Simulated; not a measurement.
# GeMg2Bi2, r2SCAN: a self-consistent calculation at fixed positions

Program: an electronic-structure code (development build), plane waves with its own PAW datasets. The cell is a known structure type with other elements put in, at an estimated volume. It was generated, and needn't be a real material.

## Input

Lengths are in Å, energies in eV and positions fractional. Keys for the starting density, mixing and convergence are left out.

```yaml
crystal:
  lattice:
    - [4.610676, 0.0, 0.0]
    - [-2.305338, 3.992964, 0.0]
    - [0.0, 0.0, 7.468287]
  atoms:
    - { symbol: Ge, position: [0.0, 0.0, 0.0] }
    - { symbol: Mg, position: [0.3333, 0.6667, 0.6301] }
    - { symbol: Mg, position: [0.6667, 0.3333, 0.3699] }
    - { symbol: Bi, position: [0.3333, 0.6667, 0.2413] }
    - { symbol: Bi, position: [0.6667, 0.3333, 0.7587] }
kpoints:
  mp_grid: { grid: [5, 5, 3], shift: [0.0, 0.0, 0.0] }
magnetization:
  spin_polarized: false
scf:
  occupations: { method: fermi_dirac }
  lower_state_search: "off"
hamiltonian:
  pseudopotentials: { kind: paw }
  xc: r2scan
basis:
  ecutwfc: 500
```

## Result

- Free energy: -32977.6865 eV per cell, -6595.5373 eV per atom (its zero depends on the PAW datasets)
- Energy extrapolated to zero smearing: -32977.6851 eV per cell
- Valence electrons: 64
- k-points at the start of the run: 24
- Spin: not polarised

Electrons near each atom are the smooth valence density's integral over a sphere (radii in Å: Ge 1.40, Mg 1.40, Bi 1.40). The spheres may overlap, only waves up to 11 Å⁻¹ are summed, and the values aren't ionic charges.

| Atom | Electrons |
|---|---|
| Ge 1 | 12.40 |
| Mg 2 | 8.95 |
| Mg 3 | 8.95 |
| Bi 4 | 13.05 |
| Bi 5 | 13.05 |

Long-wave Fourier components of the smooth valence density, as its integral over the cell times exp(-iG·r), in electrons:

| h k l | d, Å | Re | Im |
|---|---|---|---|
| 0 0 1 | 7.468 | 1.82 | 0.00 |
| 0 1 0 | 3.993 | -7.14 | 0.00 |
| 1 0 0 | 3.993 | -7.14 | 0.00 |
| 1 -1 0 | 3.993 | -7.16 | 0.00 |
| 0 0 2 | 3.734 | -9.67 | 0.00 |
| 0 1 1 | 3.521 | 21.6 | 0.00 |
| 0 1 -1 | 3.521 | 8.52 | 0.00 |
| 1 0 1 | 3.521 | 8.52 | 0.00 |
| 1 0 -1 | 3.521 | 21.6 | 0.00 |
| 1 -1 1 | 3.521 | 21.7 | 0.00 |
| 1 -1 -1 | 3.521 | 8.52 | 0.00 |
| 0 1 2 | 2.727 | 29.4 | 0.00 |
| 0 1 -2 | 2.727 | 3.50 | 0.00 |
| 1 0 2 | 2.727 | 3.50 | 0.00 |

This state isn't known to be the ground state.
